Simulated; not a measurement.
# PbTe, r2SCAN: a self-consistent calculation at fixed positions

Program: an electronic-structure code (development build), plane waves with its own PAW datasets. The cell is a known structure type with other elements put in, at an estimated volume. It was generated, and needn't be a real material.

## Input

Lengths are in Å, energies in eV and positions fractional. Keys for the starting density, mixing and convergence are left out.

```yaml
crystal:
  lattice:
    - [0.0, 3.300984, 3.300984]
    - [3.300984, 0.0, 3.300984]
    - [3.300984, 3.300984, 0.0]
  atoms:
    - { symbol: Pb, position: [0.0, 0.0, 0.0] }
    - { symbol: Te, position: [0.5, 0.5, 0.5] }
kpoints:
  mp_grid: { grid: [5, 5, 5], shift: [0.0, 0.0, 0.0] }
magnetization:
  spin_polarized: false
scf:
  occupations: { method: gaussian, width: 0.0159 }
  lower_state_search: "off"
hamiltonian:
  pseudopotentials: { kind: paw }
  xc: r2scan
basis:
  ecutwfc: 500
```

## Result

- Free energy: -18916.6787 eV per cell, -9458.3393 eV per atom (its zero depends on the PAW datasets)
- Energy extrapolated to zero smearing: -18916.6787 eV per cell
- Valence electrons: 30
- k-points at the start of the run: 10
- Spin: not polarised

Electrons near each atom are the smooth valence density's integral over a sphere (radii in Å: Pb 1.40, Te 1.40). The spheres may overlap, only waves up to 11 Å⁻¹ are summed, and the values aren't ionic charges.

| Atom | Electrons |
|---|---|
| Pb 1 | 11.83 |
| Te 2 | 14.10 |

Long-wave Fourier components of the smooth valence density, as its integral over the cell times exp(-iG·r), in electrons:

| h k l | d, Å | Re | Im |
|---|---|---|---|
| 0 0 1 | 3.812 | -2.14 | 0.00 |
| 0 1 0 | 3.812 | -2.14 | 0.00 |
| 1 0 0 | 3.812 | -2.14 | 0.00 |
| 1 1 1 | 3.812 | -2.14 | 0.00 |
| 0 1 1 | 3.301 | 18.3 | 0.00 |
| 1 0 1 | 3.301 | 18.3 | 0.00 |
| 1 1 0 | 3.301 | 18.3 | 0.00 |
| 1 2 1 | 2.334 | 12.7 | 0.00 |
| 2 1 1 | 2.334 | 12.7 | 0.00 |
| 0 1 -1 | 2.334 | 12.7 | 0.00 |
| 1 0 -1 | 2.334 | 12.7 | 0.00 |
| 1 1 2 | 2.334 | 12.7 | 0.00 |
| 1 -1 0 | 2.334 | 12.7 | 0.00 |
| 0 1 2 | 1.991 | -1.61 | 0.00 |

This state isn't known to be the ground state.
